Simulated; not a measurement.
# K2OsCl6, a composed functional: a self-consistent calculation at fixed positions

Program: an electronic-structure code (development build), plane waves with its own PAW datasets. The cell is strained, with displaced atoms. It was generated, and needn't be a real material.

## Input

Lengths are in Å, energies in eV and positions fractional. Keys for the starting density, mixing and convergence are left out.

```yaml
crystal:
  lattice:
    - [-0.027034, 4.877676, 4.842212]
    - [4.716421, 0.01921, 4.795968]
    - [4.756884, 4.871895, -0.021253]
  atoms:
    - { symbol: K, position: [0.241795, 0.232745, 0.260318] }
    - { symbol: K, position: [0.752158, 0.757653, 0.727142] }
    - { symbol: Os, position: [0.992926, 0.004185, 0.00294] }
    - { symbol: Cl, position: [0.749844, 0.236474, 0.255942] }
    - { symbol: Cl, position: [0.241354, 0.746632, 0.234693] }
    - { symbol: Cl, position: [0.234268, 0.735592, 0.76595] }
    - { symbol: Cl, position: [0.748427, 0.241248, 0.740926] }
    - { symbol: Cl, position: [0.246789, 0.252314, 0.738786] }
    - { symbol: Cl, position: [0.736186, 0.777105, 0.233317] }
kpoints:
  mp_grid: { grid: [2, 2, 2], shift: [0, 0, 0] }
magnetization:
  spin_polarized: false
scf:
  occupations: { method: fermi_dirac }
hamiltonian:
  pseudopotentials: { kind: paw }
  xc: { exchange: pbe, correlation: pbe, exx: { coeff: 0.225 } }
basis:
  ecutwfc: 420
```

## Result

The hybrid ran on the mesh above. Its free energy and density were then corrected to a 3×3×3 mesh, by adding the change that a PBE run showed between the two meshes.

- Free energy: -20952.1911 eV per cell, -2328.0212 eV per atom (its zero depends on the PAW datasets)
- Valence electrons: 76
- k-points at the start of the run: 8
- Spin: not polarised

Electrons near each atom are the smooth valence density's integral over a sphere (radii in Å: K 1.40, Os 1.40, Cl 1.28). The spheres may overlap, only waves up to 11 Å⁻¹ are summed, and the values aren't ionic charges.

| Atom | Electrons |
|---|---|
| K 1 | 7.80 |
| K 2 | 7.80 |
| Os 3 | 14.70 |
| Cl 4 | 6.27 |
| Cl 5 | 6.28 |
| Cl 6 | 6.24 |
| Cl 7 | 6.23 |
| Cl 8 | 6.24 |
| Cl 9 | 6.28 |

Long-wave Fourier components of the smooth valence density, as the integral over the cell of the density times exp(-iG·r), in electrons:

| h k l | d, Å | Re | Im |
|---|---|---|---|
| 1 0 0 | 5.590 | 14.1 | 0.59 |
| 0 0 1 | 5.581 | 12.5 | -0.23 |
| 1 1 1 | 5.547 | 13.4 | 0.10 |
| 0 1 0 | 5.518 | 15.3 | -0.38 |
| 1 0 1 | 4.865 | 9.49 | -0.35 |
| 1 1 0 | 4.829 | 9.44 | 2.21 |
| 0 1 1 | 4.750 | 9.44 | -0.54 |
| 2 1 1 | 3.436 | 12.7 | 0.26 |
| 0 1 -1 | 3.419 | 12.8 | 2.91 |
| 1 0 -1 | 3.410 | 12.9 | -0.65 |
| 1 1 2 | 3.404 | 12.9 | 0.49 |
| 1 -1 0 | 3.394 | 12.6 | 2.11 |
| 1 2 1 | 3.363 | 12.6 | 1.57 |
| 2 0 1 | 2.931 | 8.48 | 0.48 |

This state isn't known to be the ground state.
